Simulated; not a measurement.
# KLuO2, a composed functional: a self-consistent calculation at fixed positions

Program: an electronic-structure code (development build), plane waves with its own PAW datasets. The cell is a known structure type with other elements put in, at an estimated volume. It was generated, and needn't be a real material.

## Input

Lengths are in Å, energies in eV and positions fractional. Keys for the starting density, mixing and convergence are left out.

```yaml
crystal:
  lattice:
    - [3.357413, 0.0, 0.0]
    - [-1.678707, 2.907609, 0.0]
    - [0.0, -1.938403, 6.303375]
  atoms:
    - { symbol: K, position: [0.0, 0.0, 0.0] }
    - { symbol: Lu, position: [0.5, 0.0, 0.5] }
    - { symbol: O, position: [0.223, 0.446, 0.669] }
    - { symbol: O, position: [0.777, 0.554, 0.331] }
kpoints:
  mp_grid: { grid: [6, 6, 3], shift: [0.0, 0.5, 0.5] }
magnetization:
  spin_polarized: false
scf:
  occupations: { method: fermi_dirac }
  lower_state_search: "off"
hamiltonian:
  pseudopotentials: { kind: paw }
  xc: { exchange: { b88: 0.45, pbe: 0.55 }, correlation: lyp }
basis:
  ecutwfc: 420
```

## Result

- Free energy: -17421.5482 eV per cell, -4355.3871 eV per atom (its zero depends on the PAW datasets)
- Energy extrapolated to zero smearing: -17421.5482 eV per cell
- Valence electrons: 46
- k-points at the start of the run: 33
- Spin: not polarised

Electrons near each atom are the smooth valence density's integral over a sphere (radii in Å: K 1.40, Lu 1.40, O 0.95). The spheres may overlap, only waves up to 11 Å⁻¹ are summed, and the values aren't ionic charges.

| Atom | Electrons |
|---|---|
| K 1 | 7.91 |
| Lu 2 | 23.26 |
| O 3 | 5.74 |
| O 4 | 5.74 |

Long-wave Fourier components of the smooth valence density, as its integral over the cell times exp(-iG·r), in electrons:

| h k l | d, Å | Re | Im |
|---|---|---|---|
| 0 0 1 | 6.303 | -20.5 | 0.00 |
| 0 0 2 | 3.152 | 17.9 | 0.00 |
| 1 0 0 | 2.874 | -10.4 | 0.00 |
| 1 -1 0 | 2.874 | -10.4 | 0.00 |
| 0 1 -1 | 2.874 | -10.4 | 0.00 |
| 1 0 -1 | 2.779 | 12.9 | 0.00 |
| 0 1 0 | 2.779 | 12.9 | 0.00 |
| 1 -1 1 | 2.779 | 12.9 | 0.00 |
| 1 0 1 | 2.477 | 25.6 | 0.00 |
| 1 -1 -1 | 2.477 | 25.6 | 0.00 |
| 0 1 -2 | 2.477 | 25.6 | 0.00 |
| 1 0 -2 | 2.305 | -5.21 | 0.00 |
| 1 -1 2 | 2.305 | -5.21 | 0.00 |
| 0 1 1 | 2.305 | -5.21 | 0.00 |

This state isn't known to be the ground state.
